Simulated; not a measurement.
# Pd3Gd3Mg3, PBE: a self-consistent calculation at fixed positions

Program: an electronic-structure code (development build), plane waves with its own PAW datasets. The cell is strained, with displaced atoms. It was generated, and needn't be a real material.

## Input

Lengths are in Å, energies in eV and positions fractional. Keys for the starting density, mixing and convergence are left out.

```yaml
crystal:
  lattice:
    - [7.438658, -0.028246, -0.000556]
    - [-3.743791, 6.468389, 0.014813]
    - [-0.0003, 0.009041, 4.010435]
  atoms:
    - { symbol: Pd, position: [0.338584, 0.662707, 0.499485] }
    - { symbol: Pd, position: [0.693736, 0.373047, 0.553204] }
    - { symbol: Gd, position: [0.411037, 0.000954, 0.974093] }
    - { symbol: Gd, position: [0.588458, 0.565295, 0.0047] }
    - { symbol: Gd, position: [0.004945, 0.43386, 0.998884] }
    - { symbol: Pd, position: [0.999264, 0.999011, 0.006668] }
    - { symbol: Mg, position: [0.754348, 0.9889, 0.523559] }
    - { symbol: Mg, position: [0.258839, 0.268743, 0.454978] }
    - { symbol: Mg, position: [0.010339, 0.762726, 0.468769] }
kpoints:
  mp_grid: { grid: [3, 3, 5], shift: [0.0, 0.5, 0.5] }
magnetization:
  spin_polarized: false
scf:
  occupations: { method: fermi_dirac }
  lower_state_search: "off"
hamiltonian:
  pseudopotentials: { kind: paw }
  xc: pbe
basis:
  ecutwfc: 420
```

## Result

- Free energy: -54670.9443 eV per cell, -6074.5494 eV per atom (its zero depends on the PAW datasets)
- Energy extrapolated to zero smearing: -54669.6421 eV per cell
- Valence electrons: 138
- k-points at the start of the run: 23
- Spin: not polarised

Electrons near each atom are the smooth valence density's integral over a sphere (radii in Å: Pd 1.40, Gd 1.40, Mg 1.40). The spheres may overlap, only waves up to 11 Å⁻¹ are summed, and the values aren't ionic charges.

| Atom | Electrons |
|---|---|
| Pd 1 | 17.36 |
| Pd 2 | 17.43 |
| Gd 3 | 15.85 |
| Gd 4 | 15.95 |
| Gd 5 | 15.91 |
| Pd 6 | 17.37 |
| Mg 7 | 9.05 |
| Mg 8 | 9.10 |
| Mg 9 | 9.17 |

Long-wave Fourier components of the smooth valence density, as its integral over the cell times exp(-iG·r), in electrons:

| h k l | d, Å | Re | Im |
|---|---|---|---|
| 1 -1 0 | 6.466 | 0.23 | -3.56 |
| 0 1 0 | 6.454 | -7.91 | 2.87 |
| 1 0 0 | 6.424 | -0.04 | 0.42 |
| 0 0 1 | 4.010 | 1.88 | 3.16 |
| 1 -2 0 | 3.737 | 17.6 | -1.52 |
| 2 -1 0 | 3.719 | 17.2 | 7.75 |
| 1 1 0 | 3.712 | 17.5 | -9.86 |
| 0 1 1 | 3.413 | 13.5 | -3.14 |
| 1 -1 -1 | 3.412 | 4.74 | 2.54 |
| 1 0 1 | 3.405 | 2.52 | -4.99 |
| 1 -1 1 | 3.405 | 9.38 | -10.2 |
| 0 1 -1 | 3.400 | 8.42 | -2.91 |
| 1 0 -1 | 3.399 | 14.7 | 4.05 |
| 2 -2 0 | 3.233 | 12.4 | -0.08 |

This state isn't known to be the ground state.
